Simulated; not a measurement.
# Co2Sc2O4, r2SCAN +U: a self-consistent calculation at fixed positions

Program: an electronic-structure code (development build), plane waves with its own PAW datasets. The cell is a known structure type with other elements put in, at an estimated volume. It was generated, and needn't be a real material.

## Input

Lengths are in Å, energies in eV and positions fractional. Keys for the starting density, mixing and convergence are left out.

```yaml
crystal:
  lattice:
    - [1.61063122, 2.78969086, 0.0]
    - [-1.61063122, 2.78969086, 0.0]
    - [0.0, 0.0, 11.4242444]
  atoms:
    - { symbol: Co, position: [0.3333, 0.3334, 0.25] }
    - { symbol: Co, position: [0.6666, 0.6667, 0.75] }
    - { symbol: Sc, position: [0.0, 0.0, 0.0] }
    - { symbol: Sc, position: [0.0, 0.0, 0.5] }
    - { symbol: O, position: [0.3333, 0.3334, 0.08945] }
    - { symbol: O, position: [0.6666, 0.6667, 0.58945] }
    - { symbol: O, position: [0.3333, 0.3334, 0.41055] }
    - { symbol: O, position: [0.6667, 0.6667, 0.91055] }
kpoints:
  mp_grid: { grid: [6, 6, 2], shift: [0.0, 0.0, 0.5] }
magnetization:
  spin_polarized: false
scf:
  occupations: { method: fermi_dirac }
  lower_state_search: "off"
hamiltonian:
  pseudopotentials: { kind: paw }
  xc: r2scan
  hubbard: { projectors: atomic, sites: [{ species: Co, l: d, u_eff: 3.25 }] }
basis:
  ecutwfc: 500
```

## Result

- Free energy: -16821.5159 eV per cell, -2102.6895 eV per atom (its zero depends on the PAW datasets)
- Energy extrapolated to zero smearing: -16821.4340 eV per cell
- Valence electrons: 80
- k-points at the start of the run: 36
- Spin: not polarised

Electrons near each atom are the smooth valence density's integral over a sphere (radii in Å: Co 1.39, Sc 1.40, O 0.95). The spheres may overlap, only waves up to 11 Å⁻¹ are summed, and the values aren't ionic charges.

| Atom | Electrons |
|---|---|
| Co 1 | 16.89 |
| Co 2 | 16.89 |
| Sc 3 | 9.92 |
| Sc 4 | 9.92 |
| O 5 | 5.82 |
| O 6 | 5.82 |
| O 7 | 5.82 |
| O 8 | 5.82 |

Eigenvalues of the Hubbard occupation matrices (for one spin):

- Co 1 3d: 0.36 0.84 0.84 0.99 0.99
- Co 2 3d: 0.36 0.83 0.84 0.99 0.99

Long-wave Fourier components of the smooth valence density, as its integral over the cell times exp(-iG·r), in electrons:

| h k l | d, Å | Re | Im |
|---|---|---|---|
| 0 0 2 | 5.712 | -3.04 | 0.00 |
| 0 0 4 | 2.856 | 25.7 | 0.00 |
| 1 0 0 | 2.790 | -9.00 | 0.00 |
| 0 1 0 | 2.790 | -9.01 | 0.01 |
| 1 1 0 | 2.790 | -9.00 | 0.00 |
| 0 1 1 | 2.710 | -28.4 | 0.01 |
| 0 1 -1 | 2.710 | 28.4 | -0.01 |
| 1 0 1 | 2.710 | -28.4 | -0.01 |
| 1 0 -1 | 2.710 | 28.4 | 0.01 |
| 1 1 1 | 2.710 | 28.4 | 0.00 |
| 1 1 -1 | 2.710 | -28.4 | 0.00 |
| 1 0 2 | 2.507 | 18.6 | 0.00 |
| 1 0 -2 | 2.507 | 18.6 | 0.00 |
| 0 1 2 | 2.507 | 18.6 | 0.00 |

A later search on this cell and these settings reached a state 18 meV per atom lower, so the state above isn't the ground state.
